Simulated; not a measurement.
# F6NiSn, r2SCAN: a self-consistent calculation at fixed positions

Program: an electronic-structure code (development build), plane waves with its own PAW datasets. The cell is a known structure type with other elements put in, at an estimated volume. It was generated, and needn't be a real material.

## Input

Lengths are in Å, energies in eV and positions fractional. Keys for the starting density, mixing and convergence are left out.

```yaml
crystal:
  lattice:
    - [5.16422545, 0.0, 0.0]
    - [-2.58211272, 4.47235315, 0.0]
    - [0.0, -2.98156576, 4.63850352]
  atoms:
    - { symbol: F, position: [0.421, 0.23, 0.249] }
    - { symbol: F, position: [0.019, 0.44, 0.249] }
    - { symbol: F, position: [0.809, 0.828, 0.249] }
    - { symbol: F, position: [0.579, 0.77, 0.751] }
    - { symbol: F, position: [0.981, 0.56, 0.751] }
    - { symbol: F, position: [0.191, 0.172, 0.751] }
    - { symbol: Ni, position: [0.5, 0.0, 0.5] }
    - { symbol: Sn, position: [0.0, 0.0, 0.0] }
kpoints:
  mp_grid: { grid: [4, 5, 4], shift: [0.5, 0.0, 0.0] }
magnetization:
  spin_polarized: false
scf:
  occupations: { method: gaussian, width: 0.0239 }
  lower_state_search: "off"
hamiltonian:
  pseudopotentials: { kind: paw }
  xc: r2scan
basis:
  ecutwfc: 500
```

## Result

- Free energy: -16740.8046 eV per cell, -2092.6006 eV per atom (its zero depends on the PAW datasets)
- Energy extrapolated to zero smearing: -16740.7959 eV per cell
- Valence electrons: 74
- k-points at the start of the run: 40
- Spin: not polarised

Electrons near each atom are the smooth valence density's integral over a sphere (radii in Å: F 0.96, Ni 1.38, Sn 1.40). The spheres may overlap, only waves up to 11 Å⁻¹ are summed, and the values aren't ionic charges.

| Atom | Electrons |
|---|---|
| F 1 | 6.71 |
| F 2 | 6.72 |
| F 3 | 6.71 |
| F 4 | 6.71 |
| F 5 | 6.72 |
| F 6 | 6.71 |
| Ni 7 | 16.48 |
| Sn 8 | 12.86 |

Long-wave Fourier components of the smooth valence density, as its integral over the cell times exp(-iG·r), in electrons:

| h k l | d, Å | Re | Im |
|---|---|---|---|
| 0 0 1 | 4.638 | -4.77 | 0.00 |
| 1 0 0 | 4.258 | 0.88 | 0.00 |
| 1 -1 0 | 4.258 | 0.87 | 0.00 |
| 0 1 -1 | 4.258 | 0.88 | 0.00 |
| 1 0 -1 | 3.762 | 19.8 | 0.00 |
| 0 1 0 | 3.762 | 19.8 | 0.00 |
| 1 -1 1 | 3.762 | 19.8 | 0.00 |
| 1 -1 -1 | 2.746 | 23.8 | 0.00 |
| 0 1 -2 | 2.746 | 23.8 | 0.00 |
| 1 0 1 | 2.746 | 23.8 | 0.00 |
| 2 -1 0 | 2.582 | 6.24 | 0.00 |
| 1 1 -1 | 2.582 | 6.24 | 0.00 |
| 1 -2 1 | 2.582 | 6.24 | 0.00 |
| 1 0 -2 | 2.363 | -9.91 | 0.00 |

This state isn't known to be the ground state.
